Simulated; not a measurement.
# TiSi2, HSE06: a self-consistent calculation at fixed positions

Program: an electronic-structure code (development build), plane waves with its own PAW datasets. The cell matches entry 1009012 of the Crystallography Open Database, at 0.971 times its volume per atom.

## Input

Lengths are in Å, energies in eV and positions fractional. Keys for the starting density, mixing and convergence are left out.

```yaml
crystal:
  lattice:
    - [-2.192371, 2.366156, 0.0]
    - [2.192371, 0.0, 4.494657]
    - [2.192371, 2.366156, 0.0]
  atoms:
    - { symbol: Ti, position: [0.0, 0.0, 0.0], spin: 1.0 }
    - { symbol: Si, position: [0.322, 0.644, 0.678] }
    - { symbol: Si, position: [0.678, 0.356, 0.322] }
kpoints:
  mp_grid: { grid: [4, 2, 4], shift: [0, 0, 0] }
magnetization:
  spin_polarized: true
scf:
  occupations: { method: fermi_dirac, width: 0.0857 }
hamiltonian:
  pseudopotentials: { kind: paw }
  xc: hse06
basis:
  ecutwfc: 420
```

## Result

The hybrid ran on the mesh above. Its free energy and density were then corrected to a 6×4×6 mesh, by adding the change that a PBE run showed between the two meshes.

- Free energy: -3772.3884 eV per cell, -1257.4628 eV per atom (its zero depends on the PAW datasets)
- Valence electrons: 20
- k-points at the start of the run: 14
- Spin: collinear, with every site's spin moment under 0.01 μB

Electrons near each atom are the smooth valence density's integral over a sphere (radii in Å: Ti 1.40, Si 1.40). The spheres may overlap, only waves up to 11 Å⁻¹ are summed, and the values aren't ionic charges.

| Atom | Electrons |
|---|---|
| Ti 1 | 10.85 |
| Si 2 | 3.39 |
| Si 3 | 3.39 |

Long-wave Fourier components of the smooth valence density, as its integral over the cell times exp(-iG·r), in electrons:

| h k l | d, Å | Re | Im |
|---|---|---|---|
| 0 1 0 | 4.495 | 6.54 | 0.00 |
| 0 0 1 | 3.028 | 6.36 | 0.00 |
| 0 1 1 | 3.028 | 6.35 | 0.00 |
| 1 0 0 | 3.028 | 6.36 | 0.00 |
| 1 -1 0 | 3.028 | 6.35 | 0.00 |
| 1 0 1 | 2.366 | 6.48 | 0.00 |
| 0 2 0 | 2.247 | 5.30 | 0.00 |
| 0 1 -1 | 2.192 | 5.60 | 0.00 |
| 0 2 1 | 2.192 | 5.60 | 0.00 |
| 1 1 0 | 2.192 | 5.60 | 0.00 |
| 1 -2 0 | 2.192 | 5.60 | 0.00 |
| 1 -1 -1 | 2.192 | 5.54 | 0.00 |
| 1 1 1 | 2.094 | 4.85 | 0.00 |
| 1 -1 1 | 2.094 | 4.85 | 0.00 |

This state isn't known to be the ground state.
